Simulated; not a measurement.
# HgAg2I4, PBEsol: a self-consistent calculation at fixed positions

Program: an electronic-structure code (development build), plane waves with its own PAW datasets. The cell is a slab in vacuum. It was generated, and needn't be a real material.

## Input

Lengths are in Å, energies in eV and positions fractional. Keys for the starting density, mixing and convergence are left out.

```yaml
crystal:
  lattice:
    - [6.454606, 0.0, 0.0]
    - [0.007497, 6.433604, 0.0]
    - [0.0, 0.0, 21.78295513]
  atoms:
    - { symbol: Hg, position: [0.937292, 0.997003, 0.60978665] }
    - { symbol: Ag, position: [0.510279, 0.983129, 0.46684272] }
    - { symbol: Ag, position: [0.461524, 0.464738, 0.60122955] }
    - { symbol: I, position: [0.188629, 0.281192, 0.39530432] }
    - { symbol: I, position: [0.72634, 0.271872, 0.52249225] }
    - { symbol: I, position: [0.19227, 0.744832, 0.52887539] }
    - { symbol: I, position: [0.781619, 0.733137, 0.39021336] }
kpoints:
  mp_grid: { grid: [3, 3, 1], shift: [0.0, 0.5, 0.0] }
magnetization:
  spin_polarized: false
scf:
  occupations: { method: gaussian, width: 0.0578 }
  lower_state_search: "off"
hamiltonian:
  pseudopotentials: { kind: paw }
  xc: pbesol
efield:
  axis: 3
  dipole_correction: true
basis:
  ecutwfc: 420
```

## Result

- Free energy: -58438.8028 eV per cell, -8348.4004 eV per atom (its zero depends on the PAW datasets)
- Energy extrapolated to zero smearing: -58438.7872 eV per cell
- Valence electrons: 126
- k-points at the start of the run: 5
- Spin: not polarised

Electrons near each atom are the smooth valence density's integral over a sphere (radii in Å: Hg 1.40, Ag 1.40, I 1.40). The spheres may overlap, only waves up to 11 Å⁻¹ are summed, and the values aren't ionic charges.

| Atom | Electrons |
|---|---|
| Hg 1 | 18.50 |
| Ag 2 | 17.93 |
| Ag 3 | 17.86 |
| I 4 | 14.93 |
| I 5 | 15.06 |
| I 6 | 15.00 |
| I 7 | 14.95 |

Long-wave Fourier components of the smooth valence density, as its integral over the cell times exp(-iG·r), in electrons:

| h k l | d, Å | Re | Im |
|---|---|---|---|
| 0 0 1 | 21.783 | -108 | 4.18 |
| 0 0 2 | 10.892 | 63.7 | -7.46 |
| 0 0 3 | 7.261 | -13.4 | 8.97 |
| 1 0 0 | 6.455 | -5.61 | 5.44 |
| 0 1 0 | 6.434 | 11.2 | -1.26 |
| 1 0 1 | 6.189 | 7.25 | -4.68 |
| 1 0 -1 | 6.189 | 8.10 | -3.76 |
| 0 1 1 | 6.170 | -8.64 | 1.42 |
| 0 1 -1 | 6.170 | -13.1 | 0.72 |
| 1 0 2 | 5.553 | -11.8 | 1.27 |
| 1 0 -2 | 5.553 | -12.9 | 1.56 |
| 0 1 2 | 5.539 | 7.09 | 1.27 |
| 0 1 -2 | 5.539 | 13.3 | -2.23 |
| 0 0 4 | 5.446 | -21.4 | -8.26 |

This state isn't known to be the ground state.
